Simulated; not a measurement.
# Sc2Ge2Ni2, r2SCAN: a self-consistent calculation at fixed positions

Program: an electronic-structure code (development build), plane waves with its own PAW datasets. The cell is a known structure type with other elements put in, at an estimated volume. It was generated, and needn't be a real material.

## Input

Lengths are in Å, energies in eV and positions fractional. Keys for the starting density, mixing and convergence are left out.

```yaml
crystal:
  lattice:
    - [2.058626, 3.565644, 0.0]
    - [-2.058626, 3.565644, 0.0]
    - [0.0, 0.0, 6.54238]
  atoms:
    - { symbol: Sc, position: [0.0, 0.0, 0.0012] }
    - { symbol: Sc, position: [0.0, 0.0, 0.5012] }
    - { symbol: Ge, position: [0.3333, 0.3334, 0.298] }
    - { symbol: Ge, position: [0.6666, 0.6667, 0.798] }
    - { symbol: Ni, position: [0.3333, 0.3334, 0.7], spin: 2.0 }
    - { symbol: Ni, position: [0.6666, 0.6667, 0.2], spin: 2.0 }
kpoints:
  mp_grid: { grid: [5, 5, 3], shift: [0.0, 0.0, 0.5] }
magnetization:
  spin_polarized: true
scf:
  occupations: { method: fermi_dirac }
hamiltonian:
  pseudopotentials: { kind: paw }
  xc: r2scan
basis:
  ecutwfc: 500
```

## Result

- Free energy: -24582.2460 eV per cell, -4097.0410 eV per atom (its zero depends on the PAW datasets)
- Energy extrapolated to zero smearing: -24582.1639 eV per cell
- Valence electrons: 86
- k-points at the start of the run: 24
- Spin: collinear, with every site's spin moment under 0.01 μB

Electrons near each atom are the smooth valence density's integral over a sphere (radii in Å: Sc 1.40, Ge 1.40, Ni 1.38). The spheres may overlap, only waves up to 11 Å⁻¹ are summed, and the values aren't ionic charges.

| Atom | Electrons |
|---|---|
| Sc 1 | 9.65 |
| Sc 2 | 9.65 |
| Ge 3 | 13.25 |
| Ge 4 | 13.25 |
| Ni 5 | 17.82 |
| Ni 6 | 17.82 |

Long-wave Fourier components of the smooth valence density, as the integral over the cell of the density times exp(-iG·r), in electrons:

| h k l | d, Å | Re | Im |
|---|---|---|---|
| 0 1 0 | 3.566 | -11.0 | 0.01 |
| 1 0 0 | 3.566 | -11.0 | -0.01 |
| 1 1 0 | 3.566 | -10.9 | 0.00 |
| 0 0 2 | 3.271 | -26.3 | -5.37 |
| 0 1 1 | 3.131 | 6.51 | 12.6 |
| 0 1 -1 | 3.131 | -6.50 | 12.6 |
| 1 0 1 | 3.131 | 6.50 | 12.6 |
| 1 0 -1 | 3.131 | -6.51 | 12.6 |
| 1 1 1 | 3.131 | -6.51 | -12.6 |
| 1 1 -1 | 3.131 | 6.51 | -12.6 |
| 0 1 2 | 2.410 | 26.8 | 2.13 |
| 0 1 -2 | 2.410 | 26.8 | -2.14 |
| 1 0 2 | 2.410 | 26.8 | 2.14 |
| 1 0 -2 | 2.410 | 26.8 | -2.13 |

This state isn't known to be the ground state.
